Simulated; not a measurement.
# Cu4Sr2O6, PBE: a self-consistent calculation at fixed positions

Program: an electronic-structure code (development build), plane waves with its own PAW datasets. The cell matches entry 1532418 of the Crystallography Open Database, at 1.037 times its volume per atom.

## Input

Lengths are in Å, energies in eV and positions fractional. Keys for the starting density, mixing and convergence are left out.

```yaml
crystal:
  lattice:
    - [10.75234681, 0.0, 0.0]
    - [0.0, 3.93097312, 0.0]
    - [0.0, 0.0, 3.31942542]
  atoms:
    - { symbol: Cu, position: [0.072, 0.75, 0.72], spin: 1.0 }
    - { symbol: Cu, position: [0.428, 0.75, 0.72], spin: -1.0 }
    - { symbol: Cu, position: [0.572, 0.25, 0.28], spin: 1.0 }
    - { symbol: Cu, position: [0.928, 0.25, 0.28], spin: -1.0 }
    - { symbol: Sr, position: [0.25, 0.25, 0.245] }
    - { symbol: Sr, position: [0.75, 0.75, 0.755] }
    - { symbol: O, position: [0.064, 0.25, 0.753] }
    - { symbol: O, position: [0.436, 0.25, 0.753] }
    - { symbol: O, position: [0.564, 0.75, 0.247] }
    - { symbol: O, position: [0.936, 0.75, 0.247] }
    - { symbol: O, position: [0.25, 0.75, 0.387] }
    - { symbol: O, position: [0.75, 0.25, 0.613] }
kpoints:
  mp_grid: { grid: [2, 5, 5], shift: [0.0, 0.0, 0.0] }
magnetization:
  spin_polarized: true
scf:
  occupations: { method: fermi_dirac }
hamiltonian:
  pseudopotentials: { kind: paw }
  xc: pbe
basis:
  ecutwfc: 420
```

## Result

- Free energy: -36988.9311 eV per cell, -3082.4109 eV per atom (its zero depends on the PAW datasets)
- Energy extrapolated to zero smearing: -36988.7728 eV per cell
- Valence electrons: 132
- k-points at the start of the run: 18
- Spin: collinear, with every site's spin moment under 0.01 μB

Electrons near each atom are the smooth valence density's integral over a sphere (radii in Å: Cu 1.40, Sr 1.40, O 0.95). The spheres may overlap, only waves up to 11 Å⁻¹ are summed, and the values aren't ionic charges.

| Atom | Electrons |
|---|---|
| Cu 1 | 18.67 |
| Cu 2 | 18.67 |
| Cu 3 | 18.67 |
| Cu 4 | 18.67 |
| Sr 5 | 8.67 |
| Sr 6 | 8.67 |
| O 7 | 5.64 |
| O 8 | 5.64 |
| O 9 | 5.64 |
| O 10 | 5.64 |
| O 11 | 5.73 |
| O 12 | 5.73 |

Long-wave Fourier components of the smooth valence density, as its integral over the cell times exp(-iG·r), in electrons:

| h k l | d, Å | Re | Im |
|---|---|---|---|
| 2 0 0 | 5.376 | 31.6 | 0.00 |
| 1 1 0 | 3.692 | 18.0 | 0.00 |
| 1 -1 0 | 3.692 | -18.0 | 0.00 |
| 0 0 1 | 3.319 | -17.9 | 0.00 |
| 1 0 1 | 3.172 | 16.5 | 0.00 |
| 1 0 -1 | 3.172 | -16.5 | 0.00 |
| 2 0 1 | 2.824 | -0.03 | 0.00 |
| 2 0 -1 | 2.824 | -0.03 | 0.00 |
| 4 0 0 | 2.688 | 2.89 | 0.00 |
| 3 1 0 | 2.648 | 37.8 | 0.00 |
| 3 -1 0 | 2.648 | -37.8 | 0.00 |
| 0 1 1 | 2.536 | -39.0 | 0.00 |
| 0 1 -1 | 2.536 | 39.0 | 0.00 |
| 1 1 1 | 2.468 | -10.5 | 0.00 |

This state isn't known to be the ground state.
